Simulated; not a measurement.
# Tl6Sr4, PBE with spin-orbit coupling: a self-consistent calculation at fixed positions

Program: an electronic-structure code (development build), plane waves with its own PAW datasets. The cell is a known structure type with other elements put in, then strained and with its atoms displaced. It was generated, and needn't be a real material.

## Input

Lengths are in Å, energies in eV and positions fractional. Keys for the starting density, mixing and convergence are left out.

```yaml
crystal:
  lattice:
    - [8.218306, 0.020194, -0.122244]
    - [0.020194, 8.219662, -0.034346]
    - [-0.071342, -0.020044, 4.911747]
  atoms:
    - { symbol: Tl, position: [0.381041, 0.861936, 0.526571] }
    - { symbol: Tl, position: [0.126682, 0.340238, 0.520679] }
    - { symbol: Tl, position: [0.610888, 0.13237, 0.513778] }
    - { symbol: Tl, position: [0.87521, 0.651009, 0.439947] }
    - { symbol: Tl, position: [0.003369, 0.997281, 0.554992] }
    - { symbol: Tl, position: [0.506455, 0.500905, 0.509674] }
    - { symbol: Sr, position: [0.184032, 0.667107, 0.992326] }
    - { symbol: Sr, position: [0.320485, 0.161157, 0.984948] }
    - { symbol: Sr, position: [0.807782, 0.344304, 0.99761] }
    - { symbol: Sr, position: [0.662618, 0.826647, 0.965054] }
kpoints:
  mp_grid: { grid: [3, 3, 4], shift: [0.5, 0.5, 0.5] }
magnetization:
  noncollinear: true
  spin_orbit: true
scf:
  occupations: { method: gaussian, width: 0.103 }
hamiltonian:
  pseudopotentials: { kind: paw_fr }
  xc: pbe
basis:
  ecutwfc: 420
```

## Result

- Free energy: -83062.2492 eV per cell, -8306.2249 eV per atom (its zero depends on the PAW datasets)
- Energy extrapolated to zero smearing: -83062.2331 eV per cell
- Valence electrons: 118
- k-points at the start of the run: 18
- Spin: spinor wavefunctions, with every site's spin moment under 0.01 μB

Electrons near each atom are the smooth valence density's integral over a sphere (radii in Å: Tl 1.40, Sr 1.40). The spheres may overlap, only waves up to 11 Å⁻¹ are summed, and the values aren't ionic charges.

| Atom | Electrons |
|---|---|
| Tl 1 | 11.43 |
| Tl 2 | 11.37 |
| Tl 3 | 11.40 |
| Tl 4 | 11.38 |
| Tl 5 | 11.30 |
| Tl 6 | 11.30 |
| Sr 7 | 8.00 |
| Sr 8 | 8.03 |
| Sr 9 | 7.99 |
| Sr 10 | 8.03 |

Long-wave Fourier components of the smooth valence density, as its integral over the cell times exp(-iG·r), in electrons:

| h k l | d, Å | Re | Im |
|---|---|---|---|
| 0 1 0 | 8.219 | 1.82 | 0.85 |
| 1 0 0 | 8.216 | -2.79 | -0.59 |
| 1 1 0 | 5.824 | -6.01 | -2.51 |
| 1 -1 0 | 5.797 | -2.72 | -1.91 |
| 0 0 1 | 4.910 | -30.9 | 6.84 |
| 1 0 -1 | 4.270 | -2.83 | 1.88 |
| 0 1 -1 | 4.230 | -4.36 | -5.46 |
| 0 1 1 | 4.200 | 0.15 | 6.98 |
| 1 0 1 | 4.161 | 4.03 | -1.29 |
| 0 2 0 | 4.110 | -2.67 | -0.34 |
| 2 0 0 | 4.108 | 4.71 | -2.16 |
| 1 1 -1 | 3.804 | -6.63 | -4.27 |
| 1 -1 -1 | 3.775 | -3.58 | -1.97 |
| 1 -1 1 | 3.719 | -13.0 | 1.18 |

This state isn't known to be the ground state.
